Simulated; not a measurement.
# MnSb2O6, PBE +U: a self-consistent calculation at fixed positions

Program: an electronic-structure code (development build), plane waves with its own PAW datasets. The cell matches entry 4342220 of the Crystallography Open Database, at 1.013 times its volume per atom.

## Input

Lengths are in Å, energies in eV and positions fractional. Keys for the starting density, mixing and convergence are left out.

```yaml
crystal:
  lattice:
    - [5.22960381, 0.0, 0.0]
    - [-2.61479688, 4.52896713, 0.0]
    - [0.0, 0.0, 4.68345996]
  atoms:
    - { symbol: Mn, position: [0.0, 0.0, 0.0], spin: 4.5 }
    - { symbol: Sb, position: [0.33333, 0.66667, 0.5] }
    - { symbol: Sb, position: [0.66667, 0.33333, 0.5] }
    - { symbol: O, position: [0.3565, 0.0, 0.2677] }
    - { symbol: O, position: [0.0, 0.3565, 0.2677] }
    - { symbol: O, position: [0.6435, 0.6435, 0.2677] }
    - { symbol: O, position: [0.0, 0.6435, 0.7323] }
    - { symbol: O, position: [0.6435, 0.0, 0.7323] }
    - { symbol: O, position: [0.3565, 0.3565, 0.7323] }
kpoints:
  mp_grid: { grid: [4, 4, 4], shift: [0.0, 0.0, 0.0] }
magnetization:
  spin_polarized: true
scf:
  occupations: { method: fermi_dirac }
  lower_state_search: "off"
hamiltonian:
  pseudopotentials: { kind: paw }
  xc: pbe
  hubbard:
    projectors: all-electron-ortho-atomic
    sites: [{ species: Mn, l: d, u_eff: 3.94 }]
basis:
  ecutwfc: 420
```

## Result

- Free energy: -20269.1323 eV per cell, -2252.1258 eV per atom (its zero depends on the PAW datasets)
- Energy extrapolated to zero smearing: -20269.1322 eV per cell
- Valence electrons: 81
- k-points at the start of the run: 13
- Spin: collinear
- Total spin moment of the cell: about 5.0 μB

Electrons near each atom are the smooth valence density's integral over a sphere (radii in Å: Mn 1.40, Sb 1.40, O 0.95). The spheres may overlap, only waves up to 11 Å⁻¹ are summed, and the values aren't ionic charges. The spin moments are the program's own, from other spheres that don't overlap.

| Atom | Electrons | Spin moment, μB |
|---|---|---|
| Mn 1 | 13.82 | 4.34 |
| Sb 2 | 13.89 | 0.01 |
| Sb 3 | 13.89 | 0.01 |
| O 4 | 5.75 | 0.02 |
| O 5 | 5.75 | 0.02 |
| O 6 | 5.75 | 0.02 |
| O 7 | 5.75 | 0.02 |
| O 8 | 5.75 | 0.02 |
| O 9 | 5.75 | 0.02 |

Eigenvalues of the Hubbard occupation matrices (spin up; spin down):

- Mn 1 3d: 0.99 0.99 1.00 1.00 1.00; 0.01 0.01 0.02 0.07 0.07

Long-wave Fourier components of the smooth valence density, as its integral over the cell times exp(-iG·r), in electrons:

| h k l | d, Å | Re | Im |
|---|---|---|---|
| 0 0 1 | 4.684 | -13.9 | 0.00 |
| 0 1 0 | 4.529 | -1.48 | 0.00 |
| 1 0 0 | 4.529 | -1.48 | 0.00 |
| 1 -1 0 | 4.529 | -1.48 | 0.00 |
| 0 1 1 | 3.256 | 20.2 | 0.00 |
| 0 1 -1 | 3.256 | 20.2 | 0.00 |
| 1 0 1 | 3.256 | 20.2 | 0.00 |
| 1 0 -1 | 3.256 | 20.2 | 0.00 |
| 1 -1 1 | 3.256 | 20.2 | 0.00 |
| 1 -1 -1 | 3.256 | 20.2 | 0.00 |
| 1 1 0 | 2.615 | 13.0 | 0.00 |
| 1 -2 0 | 2.615 | 13.0 | 0.00 |
| 2 -1 0 | 2.615 | 13.0 | 0.00 |
| 0 0 2 | 2.342 | 1.66 | 0.00 |

This state isn't known to be the ground state.
